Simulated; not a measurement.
# IrP, a composed functional: a self-consistent calculation at fixed positions

Program: an electronic-structure code (development build), plane waves with its own PAW datasets. The cell is a known structure type with other elements put in, at an estimated volume. It was generated, and needn't be a real material.

## Input

Lengths are in Å, energies in eV and positions fractional. Keys for the starting density, mixing and convergence are left out.

```yaml
crystal:
  lattice:
    - [0.0, 2.562153, 2.562153]
    - [2.562153, 0.0, 2.562153]
    - [2.562153, 2.562153, 0.0]
  atoms:
    - { symbol: Ir, position: [0.0, 0.0, 0.0] }
    - { symbol: P, position: [0.5, 0.5, 0.5] }
kpoints:
  mp_grid: { grid: [6, 6, 6], shift: [0.0, 0.0, 0.0] }
magnetization:
  spin_polarized: false
scf:
  occupations: { method: fermi_dirac, width: 0.1317 }
  lower_state_search: "off"
hamiltonian:
  pseudopotentials: { kind: paw }
  xc:
    exchange: { pbe: { weight: 1.0, kappa: 1.153, mu: 0.2412 } }
    correlation: { pbe: { weight: 1.0, beta: 0.0885 } }
basis:
  ecutwfc: 420
```

## Result

- Free energy: -12725.0285 eV per cell, -6362.5143 eV per atom (its zero depends on the PAW datasets)
- Energy extrapolated to zero smearing: -12724.9860 eV per cell
- Valence electrons: 22
- k-points at the start of the run: 16
- Spin: not polarised

Electrons near each atom are the smooth valence density's integral over a sphere (radii in Å: Ir 1.40, P 1.39). The spheres may overlap, only waves up to 11 Å⁻¹ are summed, and the values aren't ionic charges.

| Atom | Electrons |
|---|---|
| Ir 1 | 15.89 |
| P 2 | 4.60 |

Long-wave Fourier components of the smooth valence density, as its integral over the cell times exp(-iG·r), in electrons:

| h k l | d, Å | Re | Im |
|---|---|---|---|
| 0 0 1 | 2.958 | 8.17 | 0.00 |
| 0 1 0 | 2.958 | 8.17 | 0.00 |
| 1 0 0 | 2.958 | 8.17 | 0.00 |
| 1 1 1 | 2.958 | 8.17 | 0.00 |
| 0 1 1 | 2.562 | 9.37 | 0.00 |
| 1 0 1 | 2.562 | 9.37 | 0.00 |
| 1 1 0 | 2.562 | 9.37 | 0.00 |
| 0 1 -1 | 1.812 | 4.75 | 0.00 |
| 1 0 -1 | 1.812 | 4.75 | 0.00 |
| 1 1 2 | 1.812 | 4.75 | 0.00 |
| 1 2 1 | 1.812 | 4.75 | 0.00 |
| 1 -1 0 | 1.812 | 4.75 | 0.00 |
| 2 1 1 | 1.812 | 4.75 | 0.00 |
| 0 1 2 | 1.545 | 3.31 | 0.00 |

This state isn't known to be the ground state.
